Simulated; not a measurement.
# Sr2Au4, a composed functional: a self-consistent calculation at fixed positions

Program: an electronic-structure code (development build), plane waves with its own PAW datasets. The cell matches entry 1510467 of the Crystallography Open Database, at 0.970 times its volume per atom.

## Input

Lengths are in Å, energies in eV and positions fractional. Keys for the starting density, mixing and convergence are left out.

```yaml
crystal:
  lattice:
    - [-2.326519, 3.707085, 4.075863]
    - [4.653038, 0.0, 0.0]
    - [2.326519, 3.707085, -4.075863]
  atoms:
    - { symbol: Sr, position: [0.8, 0.55, 0.7] }
    - { symbol: Sr, position: [0.2, 0.45, 0.3] }
    - { symbol: Au, position: [0.22, 0.16, 0.9] }
    - { symbol: Au, position: [0.6, 0.16, 0.28] }
    - { symbol: Au, position: [0.78, 0.84, 0.1] }
    - { symbol: Au, position: [0.4, 0.84, 0.72] }
kpoints:
  mp_grid: { grid: [2, 3, 2], shift: [0, 0, 0] }
magnetization:
  spin_polarized: false
scf:
  occupations: { method: fermi_dirac }
hamiltonian:
  pseudopotentials: { kind: paw }
  xc:
    exchange: hjs_pbesol
    correlation: pbesol
    exx: { coeff: 0.219, omega: 0.251 }
basis:
  ecutwfc: 420
```

## Result

The hybrid ran on the mesh above. Its free energy and density were then corrected to a 4×5×4 mesh, by adding the change that a PBEsol run showed between the two meshes.

- Free energy: -59184.7294 eV per cell, -9864.1216 eV per atom (its zero depends on the PAW datasets)
- Valence electrons: 96
- k-points at the start of the run: 6
- Spin: not polarised

Electrons near each atom are the smooth valence density's integral over a sphere (radii in Å: Sr 1.40, Au 1.40). The spheres may overlap, only waves up to 11 Å⁻¹ are summed, and the values aren't ionic charges.

| Atom | Electrons |
|---|---|
| Sr 1 | 8.03 |
| Sr 2 | 8.03 |
| Au 3 | 17.93 |
| Au 4 | 17.93 |
| Au 5 | 17.93 |
| Au 6 | 17.93 |

Long-wave Fourier components of the smooth valence density, as its integral over the cell times exp(-iG·r), in electrons:

| h k l | d, Å | Re | Im |
|---|---|---|---|
| 0 0 1 | 5.485 | 15.7 | 0.00 |
| 1 0 0 | 5.485 | -15.7 | 0.00 |
| 1 0 -1 | 4.076 | -14.6 | 0.00 |
| 0 1 0 | 4.041 | 19.3 | 0.00 |
| 1 -1 -1 | 4.041 | 19.2 | 0.00 |
| 1 0 1 | 3.707 | 28.7 | 0.00 |
| 0 1 -1 | 2.833 | 19.8 | 0.00 |
| 1 1 0 | 2.833 | -19.8 | 0.00 |
| 1 -1 -2 | 2.833 | 19.8 | 0.00 |
| 2 -1 -1 | 2.833 | -19.8 | 0.00 |
| 0 0 2 | 2.742 | -20.1 | 0.00 |
| 2 0 0 | 2.742 | -20.1 | 0.00 |
| 0 1 2 | 2.732 | 24.6 | 0.00 |
| 1 1 1 | 2.732 | 24.6 | 0.00 |

This state isn't known to be the ground state.
